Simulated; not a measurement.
# Se6Mo6Ag, PBE: a self-consistent calculation at fixed positions

Program: an electronic-structure code (development build), plane waves with its own PAW datasets. The cell is a known structure type with other elements put in, then strained and with its atoms displaced. It was generated, and needn't be a real material.

## Input

Lengths are in Å, energies in eV and positions fractional. Keys for the starting density, mixing and convergence are left out.

```yaml
crystal:
  lattice:
    - [-0.082423, 4.227462, -0.109012]
    - [8.031467, -2.270578, 0.107137]
    - [3.972902, 0.111358, -7.620275]
  atoms:
    - { symbol: Se, position: [0.901139, 0.78102, 0.643017] }
    - { symbol: Se, position: [0.125413, 0.232135, 0.349989] }
    - { symbol: Mo, position: [0.717993, 0.438828, 0.68617] }
    - { symbol: Mo, position: [0.30435, 0.563892, 0.314072] }
    - { symbol: Ag, position: [0.010697, 0.003891, 0.011121] }
    - { symbol: Mo, position: [0.85502, 0.697906, 0.37927] }
    - { symbol: Mo, position: [0.146376, 0.302335, 0.622952] }
    - { symbol: Se, position: [0.825283, 0.626892, 0.100687] }
    - { symbol: Se, position: [0.202092, 0.381739, 0.895265] }
    - { symbol: Se, position: [0.531438, 0.081312, 0.762642] }
    - { symbol: Se, position: [0.466495, 0.909586, 0.259203] }
    - { symbol: Mo, position: [0.679286, 0.351345, 0.439737] }
    - { symbol: Mo, position: [0.325851, 0.624063, 0.578307] }
kpoints:
  mp_grid: { grid: [5, 3, 3], shift: [0.5, 0.0, 0.0] }
magnetization:
  spin_polarized: false
scf:
  occupations: { method: fermi_dirac }
  lower_state_search: "off"
hamiltonian:
  pseudopotentials: { kind: paw }
  xc: pbe
basis:
  ecutwfc: 420
```

## Result

- Free energy: -70143.5814 eV per cell, -5395.6601 eV per atom (its zero depends on the PAW datasets)
- Energy extrapolated to zero smearing: -70143.5145 eV per cell
- Valence electrons: 199
- k-points at the start of the run: 23
- Spin: not polarised

Electrons near each atom are the smooth valence density's integral over a sphere (radii in Å: Se 1.40, Mo 1.40, Ag 1.40). The spheres may overlap, only waves up to 11 Å⁻¹ are summed, and the values aren't ionic charges.

| Atom | Electrons |
|---|---|
| Se 1 | 15.15 |
| Se 2 | 15.22 |
| Mo 3 | 13.45 |
| Mo 4 | 13.36 |
| Ag 5 | 18.03 |
| Mo 6 | 13.35 |
| Mo 7 | 13.42 |
| Se 8 | 15.11 |
| Se 9 | 15.20 |
| Se 10 | 15.20 |
| Se 11 | 15.24 |
| Mo 12 | 13.29 |
| Mo 13 | 13.47 |

Long-wave Fourier components of the smooth valence density, as its integral over the cell times exp(-iG·r), in electrons:

| h k l | d, Å | Re | Im |
|---|---|---|---|
| 0 0 1 | 7.639 | -27.3 | 0.10 |
| 0 1 0 | 7.101 | -21.2 | -0.35 |
| 0 1 1 | 7.054 | 48.9 | -1.89 |
| 0 1 -1 | 4.309 | 4.84 | 1.76 |
| 0 1 2 | 4.278 | 19.9 | 0.04 |
| 1 -1 0 | 4.112 | 20.8 | -0.64 |
| 0 2 1 | 3.993 | 26.1 | -0.60 |
| 1 0 0 | 3.984 | 16.7 | -3.12 |
| 0 0 2 | 3.820 | -9.77 | -0.17 |
| 1 0 1 | 3.818 | 8.26 | -1.78 |
| 1 -1 -1 | 3.754 | 3.97 | 0.53 |
| 0 2 0 | 3.550 | -0.42 | 1.25 |
| 0 2 2 | 3.527 | -10.8 | -2.41 |
| 1 -1 1 | 3.501 | 15.7 | -2.80 |

This state isn't known to be the ground state.
